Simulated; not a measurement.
# WAg, PBE: a self-consistent calculation at fixed positions

Program: an electronic-structure code (development build), plane waves with its own PAW datasets. The cell is a known structure type with other elements put in, at an estimated volume. It was generated, and needn't be a real material.

## Input

Lengths are in Å, energies in eV and positions fractional. Keys for the starting density, mixing and convergence are left out.

```yaml
crystal:
  lattice:
    - [3.245284, 0.0, 0.0]
    - [0.0, 3.245284, 0.0]
    - [0.0, 0.0, 3.245284]
  atoms:
    - { symbol: W, position: [0.5, 0.5, 0.5] }
    - { symbol: Ag, position: [0.0, 0.0, 0.0] }
kpoints:
  mp_grid: { grid: [6, 6, 6], shift: [0.5, 0.5, 0.5] }
magnetization:
  spin_polarized: false
scf:
  occupations: { method: fermi_dirac }
  lower_state_search: "off"
hamiltonian:
  pseudopotentials: { kind: paw }
  xc: pbe
basis:
  ecutwfc: 420
```

## Result

- Free energy: -17973.0510 eV per cell, -8986.5255 eV per atom (its zero depends on the PAW datasets)
- Energy extrapolated to zero smearing: -17973.0187 eV per cell
- Valence electrons: 33
- k-points at the start of the run: 10
- Spin: not polarised

Electrons near each atom are the smooth valence density's integral over a sphere (radii in Å: W 1.40, Ag 1.40). The spheres may overlap, only waves up to 11 Å⁻¹ are summed, and the values aren't ionic charges.

| Atom | Electrons |
|---|---|
| W 1 | 12.15 |
| Ag 2 | 18.39 |

Long-wave Fourier components of the smooth valence density, as its integral over the cell times exp(-iG·r), in electrons:

| h k l | d, Å | Re | Im |
|---|---|---|---|
| 0 0 1 | 3.245 | 5.39 | 0.00 |
| 0 1 0 | 3.245 | 5.39 | 0.00 |
| 1 0 0 | 3.245 | 5.39 | 0.00 |
| 0 1 1 | 2.295 | 14.8 | 0.00 |
| 0 1 -1 | 2.295 | 14.8 | 0.00 |
| 1 0 1 | 2.295 | 14.8 | 0.00 |
| 1 0 -1 | 2.295 | 14.8 | 0.00 |
| 1 1 0 | 2.295 | 14.8 | 0.00 |
| 1 -1 0 | 2.295 | 14.8 | 0.00 |
| 1 1 1 | 1.874 | 4.15 | 0.00 |
| 1 1 -1 | 1.874 | 4.15 | 0.00 |
| 1 -1 1 | 1.874 | 4.15 | 0.00 |
| 1 -1 -1 | 1.874 | 4.15 | 0.00 |
| 0 0 2 | 1.623 | 8.38 | 0.00 |

This state isn't known to be the ground state.
